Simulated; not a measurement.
# Cr2Ce2Se4O2, PBE: a self-consistent calculation at fixed positions

Program: an electronic-structure code (development build), plane waves with its own PAW datasets. The cell is a known structure type with other elements put in, then strained and with its atoms displaced. It was generated, and needn't be a real material.

## Input

Lengths are in Å, energies in eV and positions fractional. Keys for the starting density, mixing and convergence are left out.

```yaml
crystal:
  lattice:
    - [0.004945, -0.010102, 3.847911]
    - [0.002931, -8.157147, 0.021705]
    - [5.94723, 8.6e-05, 1.931646]
  atoms:
    - { symbol: Cr, position: [0.491728, 0.510471, 0.009126] }
    - { symbol: Cr, position: [0.00337, 0.96947, 0.996822] }
    - { symbol: Ce, position: [0.293606, 0.79127, 0.452657] }
    - { symbol: Ce, position: [0.751593, 0.231382, 0.566349] }
    - { symbol: Se, position: [0.49257, 0.816827, 0.921027] }
    - { symbol: Se, position: [0.479686, 0.202699, 0.105886] }
    - { symbol: O, position: [0.793192, 0.916723, 0.349078] }
    - { symbol: O, position: [0.130578, 0.052997, 0.69715] }
    - { symbol: Se, position: [0.894868, 0.538578, 0.281042] }
    - { symbol: Se, position: [0.148772, 0.493429, 0.736491] }
kpoints:
  mp_grid: { grid: [5, 3, 3], shift: [0.5, 0.5, 0.0] }
magnetization:
  spin_polarized: true
scf:
  occupations: { method: cold, width: 0.0313 }
hamiltonian:
  pseudopotentials: { kind: paw }
  xc: pbe
basis:
  ecutwfc: 420
```

## Result

- Free energy: -42928.7993 eV per cell, -4292.8799 eV per atom (its zero depends on the PAW datasets)
- Energy extrapolated to zero smearing: -42928.7994 eV per cell
- Valence electrons: 128
- k-points at the start of the run: 23
- Spin: collinear
- Total spin moment of the cell: about 8.0 μB

Electrons near each atom are the smooth valence density's integral over a sphere (radii in Å: Cr 1.40, Ce 1.40, Se 1.40, O 0.95). The spheres may overlap, only waves up to 11 Å⁻¹ are summed, and the values aren't ionic charges. The spin moments are the program's own, from other spheres that don't overlap.

| Atom | Electrons | Spin moment, μB |
|---|---|---|
| Cr 1 | 13.37 | 2.86 |
| Cr 2 | 13.70 | 2.36 |
| Ce 3 | 9.44 | 0.59 |
| Ce 4 | 9.25 | 0.89 |
| Se 5 | 15.36 | -0.05 |
| Se 6 | 15.05 | -0.05 |
| O 7 | 5.68 | -0.02 |
| O 8 | 5.66 | 0.00 |
| Se 9 | 15.20 | -0.05 |
| Se 10 | 15.20 | -0.05 |

Long-wave Fourier components of the smooth valence density, as its integral over the cell times exp(-iG·r), in electrons:

| h k l | d, Å | Re | Im |
|---|---|---|---|
| 0 1 0 | 8.157 | -5.03 | 6.42 |
| 0 0 1 | 5.945 | 22.6 | -0.54 |
| 0 1 -1 | 4.805 | 5.20 | 0.58 |
| 0 1 1 | 4.803 | 3.48 | 3.22 |
| 0 2 0 | 4.079 | 20.1 | 3.22 |
| 1 0 1 | 3.664 | -3.47 | -1.82 |
| 1 0 0 | 3.658 | -4.23 | -3.88 |
| 0 2 -1 | 3.364 | 15.6 | -1.22 |
| 0 2 1 | 3.362 | 1.20 | 7.28 |
| 1 1 1 | 3.348 | 10.5 | 8.72 |
| 1 1 0 | 3.344 | 3.57 | 3.74 |
| 1 -1 1 | 3.336 | -3.83 | -2.20 |
| 1 -1 0 | 3.331 | -4.39 | 0.40 |
| 0 0 2 | 2.972 | 8.17 | 0.82 |

This state isn't known to be the ground state. An open f shell has many self-consistent states, and a run often ends in a higher one.
